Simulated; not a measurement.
# GdCu5, r2SCAN: a self-consistent calculation at fixed positions

Program: an electronic-structure code (development build), plane waves with its own PAW datasets. The cell is a known structure type with other elements put in, at an estimated volume. It was generated, and needn't be a real material.

## Input

Lengths are in Å, energies in eV and positions fractional. Keys for the starting density, mixing and convergence are left out.

```yaml
crystal:
  lattice:
    - [0.0, 3.42495, 3.42495]
    - [3.42495, 0.0, 3.42495]
    - [3.42495, 3.42495, 0.0]
  atoms:
    - { symbol: Gd, position: [0.0, 0.0, 0.0] }
    - { symbol: Cu, position: [0.625, 0.625, 0.625] }
    - { symbol: Cu, position: [0.125, 0.625, 0.625] }
    - { symbol: Cu, position: [0.625, 0.625, 0.125] }
    - { symbol: Cu, position: [0.625, 0.125, 0.625] }
    - { symbol: Cu, position: [0.25, 0.25, 0.25] }
kpoints:
  mp_grid: { grid: [5, 5, 5], shift: [0.0, 0.0, 0.0] }
magnetization:
  spin_polarized: false
scf:
  occupations: { method: fermi_dirac }
  lower_state_search: standard
hamiltonian:
  pseudopotentials: { kind: paw }
  xc: r2scan
basis:
  ecutwfc: 500
```

## Result

- Free energy: -42494.9391 eV per cell, -7082.4898 eV per atom (its zero depends on the PAW datasets)
- Energy extrapolated to zero smearing: -42494.8499 eV per cell
- Valence electrons: 113
- k-points at the start of the run: 63 (the crystal's symmetry wasn't imposed)
- Spin: not polarised

Electrons near each atom are the smooth valence density's integral over a sphere (radii in Å: Gd 1.40, Cu 1.40). The spheres may overlap, only waves up to 11 Å⁻¹ are summed, and the values aren't ionic charges.

| Atom | Electrons |
|---|---|
| Gd 1 | 16.07 |
| Cu 2 | 18.96 |
| Cu 3 | 18.96 |
| Cu 4 | 18.96 |
| Cu 5 | 18.96 |
| Cu 6 | 18.54 |

Long-wave Fourier components of the smooth valence density, as its integral over the cell times exp(-iG·r), in electrons:

| h k l | d, Å | Re | Im |
|---|---|---|---|
| 0 0 1 | 3.955 | -10.0 | 6.69 |
| 0 1 0 | 3.955 | -10.0 | 6.69 |
| 1 0 0 | 3.955 | -10.0 | 6.69 |
| 1 1 1 | 3.955 | -10.0 | -6.69 |
| 0 1 1 | 3.425 | -3.75 | 0.00 |
| 1 0 1 | 3.425 | -3.75 | 0.00 |
| 1 1 0 | 3.425 | -3.75 | 0.00 |
| 0 1 -1 | 2.422 | 21.5 | 0.00 |
| 1 0 -1 | 2.422 | 21.5 | 0.00 |
| 1 1 2 | 2.422 | 21.5 | 0.00 |
| 1 2 1 | 2.422 | 21.5 | 0.00 |
| 1 -1 0 | 2.422 | 21.5 | 0.00 |
| 2 1 1 | 2.422 | 21.5 | 0.00 |
| 0 1 2 | 2.065 | 23.4 | 28.1 |

This state isn't known to be the ground state.
